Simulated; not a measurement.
# CrS2Li, PBE0: a self-consistent calculation at fixed positions

Program: an electronic-structure code (development build), plane waves with its own PAW datasets. The cell matches entry 4344371 of the Crystallography Open Database, at 1.000 times its volume per atom.

## Input

Lengths are in Å, energies in eV and positions fractional. Keys for the starting density, mixing and convergence are left out.

```yaml
crystal:
  lattice:
    - [1.727701, 2.992463, 0.0]
    - [-1.727701, 2.992463, 0.0]
    - [0.0, 0.0, 6.01896]
  atoms:
    - { symbol: Cr, position: [0.0, 0.0, 0.0], spin: 3.0 }
    - { symbol: S, position: [0.3333, 0.3334, 0.2247] }
    - { symbol: S, position: [0.6667, 0.6666, 0.7753] }
    - { symbol: Li, position: [0.0, 0.0, 0.5] }
kpoints:
  mp_grid: { grid: [6, 6, 3], shift: [0, 0, 0] }
magnetization:
  spin_polarized: true
scf:
  occupations: { method: fermi_dirac, width: 0.1423 }
hamiltonian:
  pseudopotentials: { kind: paw }
  xc: pbe0
basis:
  ecutwfc: 420
```

## Result

- Free energy: -5392.2002 eV per cell, -1348.0501 eV per atom (its zero depends on the PAW datasets)
- Energy extrapolated to zero smearing: -5392.2002 eV per cell
- Valence electrons: 29
- k-points at the start of the run: 34
- Spin: collinear
- Total spin moment of the cell: about 3.0 μB

Electrons near each atom are the smooth valence density's integral over a sphere (radii in Å: Cr 1.40, S 1.32, Li 1.40). The spheres may overlap, only waves up to 11 Å⁻¹ are summed, and the values aren't ionic charges. The spin moments are the program's own, from other spheres that don't overlap.

| Atom | Electrons | Spin moment, μB |
|---|---|---|
| Cr 1 | 13.38 | 2.83 |
| S 2 | 5.50 | -0.06 |
| S 3 | 5.50 | -0.06 |
| Li 4 | 2.75 | 0.00 |

Long-wave Fourier components of the smooth valence density, as its integral over the cell times exp(-iG·r), in electrons:

| h k l | d, Å | Re | Im |
|---|---|---|---|
| 0 0 1 | 6.019 | 11.4 | 0.00 |
| 0 0 2 | 3.010 | 6.07 | 0.00 |
| 0 1 0 | 2.993 | 8.48 | 0.00 |
| 1 0 0 | 2.993 | 8.48 | 0.00 |
| 1 1 0 | 2.993 | 8.48 | 0.00 |
| 0 1 1 | 2.680 | 2.88 | 0.00 |
| 0 1 -1 | 2.680 | 10.2 | 0.00 |
| 1 0 1 | 2.680 | 2.88 | 0.00 |
| 1 0 -1 | 2.680 | 10.2 | 0.00 |
| 1 1 1 | 2.680 | 10.2 | 0.00 |
| 1 1 -1 | 2.680 | 2.88 | 0.00 |
| 0 1 2 | 2.122 | 8.93 | 0.00 |
| 0 1 -2 | 2.122 | 10.1 | 0.00 |
| 1 0 2 | 2.122 | 8.93 | 0.00 |

This state isn't known to be the ground state. A hybrid can settle in a wrong state on a partly filled d or f shell, so these values are doubtful.
